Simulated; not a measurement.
# Ca7N2Tl3, a composed functional: a self-consistent calculation at fixed positions

Program: an electronic-structure code (development build), plane waves with its own PAW datasets. The cell is strained, with displaced atoms. It was generated, and needn't be a real material.

## Input

Lengths are in Å, energies in eV and positions fractional. Keys for the starting density, mixing and convergence are left out.

```yaml
crystal:
  lattice:
    - [4.695647, -0.006685, -0.001943]
    - [2.364714, -11.849325, 0.010108]
    - [0.001935, 0.004367, -4.730006]
  atoms:
    - { symbol: Ca, position: [0.982421, 0.001452, 0.008798] }
    - { symbol: "N", position: [0.063729, 0.805303, 0.004805] }
    - { symbol: "N", position: [0.901748, 0.216379, 0.980531] }
    - { symbol: Ca, position: [0.389699, 0.198942, 0.997462] }
    - { symbol: Ca, position: [0.58824, 0.786522, 0.003676] }
    - { symbol: Ca, position: [0.166934, 0.605902, 0.017611] }
    - { symbol: Ca, position: [0.81904, 0.408235, 0.019589] }
    - { symbol: Tl, position: [0.320446, 0.408155, 0.529607] }
    - { symbol: Tl, position: [0.723187, 0.586649, 0.491573] }
    - { symbol: Tl, position: [0.512718, 0.001947, 0.500243] }
    - { symbol: Ca, position: [0.126549, 0.795783, 0.490138] }
    - { symbol: Ca, position: [0.889369, 0.20856, 0.493351] }
kpoints:
  mp_grid: { grid: [4, 2, 4], shift: [0.5, 0.5, 0.0] }
magnetization:
  spin_polarized: false
scf:
  occupations: { method: fermi_dirac, width: 0.1288 }
  lower_state_search: "off"
hamiltonian:
  pseudopotentials: { kind: paw }
  xc: { exchange: r2scan, correlation: pbe }
basis:
  ecutwfc: 500
```

## Result

- Free energy: -47899.7894 eV per cell, -3991.6491 eV per atom (its zero depends on the PAW datasets)
- Energy extrapolated to zero smearing: -47899.6355 eV per cell
- Valence electrons: 119
- k-points at the start of the run: 16
- Spin: not polarised

Electrons near each atom are the smooth valence density's integral over a sphere (radii in Å: Ca 1.40, N 1.02, Tl 1.40). The spheres may overlap, only waves up to 11 Å⁻¹ are summed, and the values aren't ionic charges.

| Atom | Electrons |
|---|---|
| Ca 1 | 8.55 |
| N 2 | 4.89 |
| N 3 | 4.87 |
| Ca 4 | 8.62 |
| Ca 5 | 8.62 |
| Ca 6 | 8.57 |
| Ca 7 | 8.59 |
| Tl 8 | 11.42 |
| Tl 9 | 11.46 |
| Tl 10 | 11.42 |
| Ca 11 | 8.59 |
| Ca 12 | 8.60 |

Long-wave Fourier components of the smooth valence density, as its integral over the cell times exp(-iG·r), in electrons:

| h k l | d, Å | Re | Im |
|---|---|---|---|
| 0 1 0 | 11.846 | -1.52 | 0.08 |
| 0 2 0 | 5.923 | -2.16 | -0.38 |
| 0 0 1 | 4.730 | 2.13 | -1.25 |
| 1 1 0 | 4.609 | 2.22 | 0.35 |
| 1 0 0 | 4.604 | 5.25 | 2.25 |
| 0 1 -1 | 4.396 | 2.13 | 1.02 |
| 0 1 1 | 4.390 | 6.76 | 0.64 |
| 1 2 0 | 4.041 | -1.22 | 1.90 |
| 1 -1 0 | 4.031 | -4.26 | -1.80 |
| 0 3 0 | 3.949 | -4.68 | -0.53 |
| 0 2 -1 | 3.699 | -10.7 | -0.54 |
| 0 2 1 | 3.693 | -13.2 | -0.88 |
| 1 3 0 | 3.340 | -12.9 | 6.00 |
| 1 -2 0 | 3.331 | -12.4 | 3.49 |

This state isn't known to be the ground state.
